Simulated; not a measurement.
# BCaIr4Li2, r2SCAN: a self-consistent calculation at fixed positions

Program: an electronic-structure code (development build), plane waves with its own PAW datasets. The cell is a known structure type with other elements put in, at an estimated volume. It was generated, and needn't be a real material.

## Input

Lengths are in Å, energies in eV and positions fractional. Keys for the starting density, mixing and convergence are left out.

```yaml
crystal:
  lattice:
    - [-2.63318201, 2.63318201, 3.38395423]
    - [2.63318201, -2.63318201, 3.38395423]
    - [2.63318201, 2.63318201, -3.38395423]
  atoms:
    - { symbol: B, position: [0.0, 0.0, 0.0] }
    - { symbol: Ca, position: [0.5, 0.5, 0.0] }
    - { symbol: Ir, position: [0.331, 0.331, 0.378] }
    - { symbol: Ir, position: [0.669, 0.047, 0.0] }
    - { symbol: Ir, position: [0.953, 0.953, 0.622] }
    - { symbol: Ir, position: [0.047, 0.669, 0.0] }
    - { symbol: Li, position: [0.75, 0.25, 0.5] }
    - { symbol: Li, position: [0.25, 0.75, 0.5] }
kpoints:
  mp_grid: { grid: [4, 4, 5], shift: [0.5, 0.5, 0.0] }
magnetization:
  spin_polarized: false
scf:
  occupations: { method: fermi_dirac }
  lower_state_search: "off"
hamiltonian:
  pseudopotentials: { kind: paw }
  xc: r2scan
basis:
  ecutwfc: 500
```

## Result

- Free energy: -50169.1917 eV per cell, -6271.1490 eV per atom (its zero depends on the PAW datasets)
- Energy extrapolated to zero smearing: -50169.1277 eV per cell
- Valence electrons: 87
- k-points at the start of the run: 26
- Spin: not polarised

Electrons near each atom are the smooth valence density's integral over a sphere (radii in Å: B 1.15, Ca 1.40, Ir 1.40, Li 1.40). The spheres may overlap, only waves up to 11 Å⁻¹ are summed, and the values aren't ionic charges.

| Atom | Electrons |
|---|---|
| B 1 | 6.64 |
| Ca 2 | 9.38 |
| Ir 3 | 16.67 |
| Ir 4 | 16.67 |
| Ir 5 | 16.67 |
| Ir 6 | 16.67 |
| Li 7 | 5.92 |
| Li 8 | 5.92 |

Long-wave Fourier components of the smooth valence density, as its integral over the cell times exp(-iG·r), in electrons:

| h k l | d, Å | Re | Im |
|---|---|---|---|
| 0 1 0 | 4.156 | 6.88 | 0.00 |
| 0 1 -1 | 4.156 | 6.88 | 0.00 |
| 1 0 0 | 4.156 | 6.88 | 0.00 |
| 1 0 -1 | 4.156 | 6.88 | 0.00 |
| 0 0 1 | 3.724 | 10.9 | 0.00 |
| 1 -1 0 | 3.724 | 11.0 | 0.00 |
| 1 1 -1 | 3.384 | -5.56 | 0.00 |
| 1 -1 1 | 2.633 | -15.1 | 0.00 |
| 1 -1 -1 | 2.633 | -15.1 | 0.00 |
| 0 2 -1 | 2.504 | 8.35 | -27.5 |
| 1 1 0 | 2.504 | 8.36 | 27.5 |
| 1 1 -2 | 2.504 | 8.36 | 27.5 |
| 2 0 -1 | 2.504 | 8.35 | -27.5 |
| 0 1 1 | 2.224 | -7.94 | 13.9 |

This state isn't known to be the ground state.
